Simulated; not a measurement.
# Mg2GeCl6, PBE: a self-consistent calculation at fixed positions

Program: an electronic-structure code (development build), plane waves with its own PAW datasets. The cell is a known structure type with other elements put in, then strained and with its atoms displaced. It was generated, and needn't be a real material.

## Input

Lengths are in Å, energies in eV and positions fractional. Keys for the starting density, mixing and convergence are left out.

```yaml
crystal:
  lattice:
    - [0.06194, 4.519232, 4.585621]
    - [4.621499, -0.037765, 4.685326]
    - [4.635738, 4.633176, -0.052005]
  atoms:
    - { symbol: Mg, position: [0.249102, 0.224257, 0.265896] }
    - { symbol: Mg, position: [0.764639, 0.736932, 0.746217] }
    - { symbol: Ge, position: [0.969594, 0.960036, 0.06683] }
    - { symbol: Cl, position: [0.735575, 0.219575, 0.313343] }
    - { symbol: Cl, position: [0.273633, 0.74347, 0.253927] }
    - { symbol: Cl, position: [0.23677, 0.802461, 0.720055] }
    - { symbol: Cl, position: [0.751679, 0.218451, 0.794924] }
    - { symbol: Cl, position: [0.236269, 0.257209, 0.747996] }
    - { symbol: Cl, position: [0.746089, 0.75579, 0.290913] }
kpoints:
  mp_grid: { grid: [4, 4, 4], shift: [0.5, 0.0, 0.5] }
magnetization:
  spin_polarized: false
scf:
  occupations: { method: fermi_dirac }
  lower_state_search: "off"
hamiltonian:
  pseudopotentials: { kind: paw }
  xc: pbe
basis:
  ecutwfc: 420
```

## Result

- Free energy: -14624.7538 eV per cell, -1624.9726 eV per atom (its zero depends on the PAW datasets)
- Energy extrapolated to zero smearing: -14624.6993 eV per cell
- Valence electrons: 76
- k-points at the start of the run: 32
- Spin: not polarised

Electrons near each atom are the smooth valence density's integral over a sphere (radii in Å: Mg 1.40, Ge 1.40, Cl 1.28). The spheres may overlap, only waves up to 11 Å⁻¹ are summed, and the values aren't ionic charges.

| Atom | Electrons |
|---|---|
| Mg 1 | 8.49 |
| Mg 2 | 8.47 |
| Ge 3 | 13.56 |
| Cl 4 | 6.23 |
| Cl 5 | 6.24 |
| Cl 6 | 6.23 |
| Cl 7 | 6.26 |
| Cl 8 | 6.18 |
| Cl 9 | 6.43 |

Long-wave Fourier components of the smooth valence density, as its integral over the cell times exp(-iG·r), in electrons:

| h k l | d, Å | Re | Im |
|---|---|---|---|
| 0 0 1 | 5.401 | 6.64 | -4.36 |
| 0 1 0 | 5.378 | 16.1 | 2.80 |
| 1 1 1 | 5.321 | 12.8 | -0.02 |
| 1 0 0 | 5.226 | 12.1 | 2.13 |
| 1 1 0 | 4.659 | 4.41 | 4.13 |
| 0 1 1 | 4.597 | 5.57 | -3.56 |
| 1 0 1 | 4.593 | 5.23 | 0.26 |
| 0 1 -1 | 3.326 | 13.5 | 6.08 |
| 1 2 1 | 3.290 | 16.4 | 7.46 |
| 1 1 2 | 3.277 | 16.0 | -2.06 |
| 1 0 -1 | 3.255 | 15.0 | 3.46 |
| 1 -1 0 | 3.222 | 16.8 | -1.84 |
| 2 1 1 | 3.218 | 16.6 | 3.91 |
| 1 2 0 | 2.832 | 9.85 | 5.63 |

This state isn't known to be the ground state.
